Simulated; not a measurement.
# In4Sr2Se8, LDA: a self-consistent calculation at fixed positions

Program: an electronic-structure code (development build), plane waves with its own PAW datasets. The cell is a known structure type with other elements put in, at an estimated volume. It was generated, and needn't be a real material.

## Input

Lengths are in Å, energies in eV and positions fractional. Keys for the starting density, mixing and convergence are left out.

```yaml
crystal:
  lattice:
    - [3.246316, 5.597246, 0.0]
    - [3.246316, -5.597246, 0.0]
    - [0.0, 0.0, -11.207015]
  atoms:
    - { symbol: In, position: [0.2319, 0.7633, 0.0] }
    - { symbol: In, position: [0.7681, 0.2367, 0.0] }
    - { symbol: In, position: [0.7633, 0.2319, 0.5] }
    - { symbol: In, position: [0.2367, 0.7681, 0.5] }
    - { symbol: Sr, position: [0.5, 0.5, 0.75] }
    - { symbol: Sr, position: [0.5, 0.5, 0.25] }
    - { symbol: Se, position: [0.6577, 0.7945, 0.0] }
    - { symbol: Se, position: [0.3423, 0.2055, 0.0] }
    - { symbol: Se, position: [0.7945, 0.6577, 0.5] }
    - { symbol: Se, position: [0.2055, 0.3423, 0.5] }
    - { symbol: Se, position: [0.5, 0.0, 0.6836] }
    - { symbol: Se, position: [0.0, 0.5, 0.8164] }
    - { symbol: Se, position: [0.5, 0.0, 0.3164] }
    - { symbol: Se, position: [0.0, 0.5, 0.1836] }
kpoints:
  mp_grid: { grid: [3, 3, 2], shift: [0.5, 0.5, 0.0] }
magnetization:
  spin_polarized: false
scf:
  occupations: { method: cold, width: 0.0883 }
  lower_state_search: "off"
hamiltonian:
  pseudopotentials: { kind: paw }
  xc: lda
basis:
  ecutwfc: 420
```

## Result

- Free energy: -71796.7881 eV per cell, -5128.3420 eV per atom (its zero depends on the PAW datasets)
- Energy extrapolated to zero smearing: -71796.7881 eV per cell
- Valence electrons: 200
- k-points at the start of the run: 8
- Spin: not polarised

Electrons near each atom are the smooth valence density's integral over a sphere (radii in Å: In 1.40, Sr 1.40, Se 1.40). The spheres may overlap, only waves up to 11 Å⁻¹ are summed, and the values aren't ionic charges.

| Atom | Electrons |
|---|---|
| In 1 | 11.54 |
| In 2 | 11.54 |
| In 3 | 11.54 |
| In 4 | 11.54 |
| Sr 5 | 7.95 |
| Sr 6 | 7.95 |
| Se 7 | 15.01 |
| Se 8 | 15.01 |
| Se 9 | 15.01 |
| Se 10 | 15.01 |
| Se 11 | 14.99 |
| Se 12 | 14.99 |
| Se 13 | 14.99 |
| Se 14 | 14.99 |

Long-wave Fourier components of the smooth valence density, as its integral over the cell times exp(-iG·r), in electrons:

| h k l | d, Å | Re | Im |
|---|---|---|---|
| 0 1 0 | 5.616 | -18.5 | 0.00 |
| 1 0 0 | 5.616 | -18.5 | 0.00 |
| 0 0 2 | 5.604 | 46.5 | 0.00 |
| 1 -1 0 | 5.597 | -46.7 | 0.00 |
| 0 1 1 | 5.021 | -0.25 | 0.00 |
| 0 1 -1 | 5.021 | -0.25 | 0.00 |
| 1 0 1 | 5.021 | 0.25 | 0.00 |
| 1 0 -1 | 5.021 | 0.25 | 0.00 |
| 0 1 2 | 3.967 | 8.74 | 0.00 |
| 0 1 -2 | 3.967 | 8.74 | 0.00 |
| 1 0 2 | 3.967 | 8.74 | 0.00 |
| 1 0 -2 | 3.967 | 8.74 | 0.00 |
| 1 -1 2 | 3.960 | 19.0 | 0.00 |
| 1 -1 -2 | 3.960 | 19.0 | 0.00 |

This state isn't known to be the ground state.
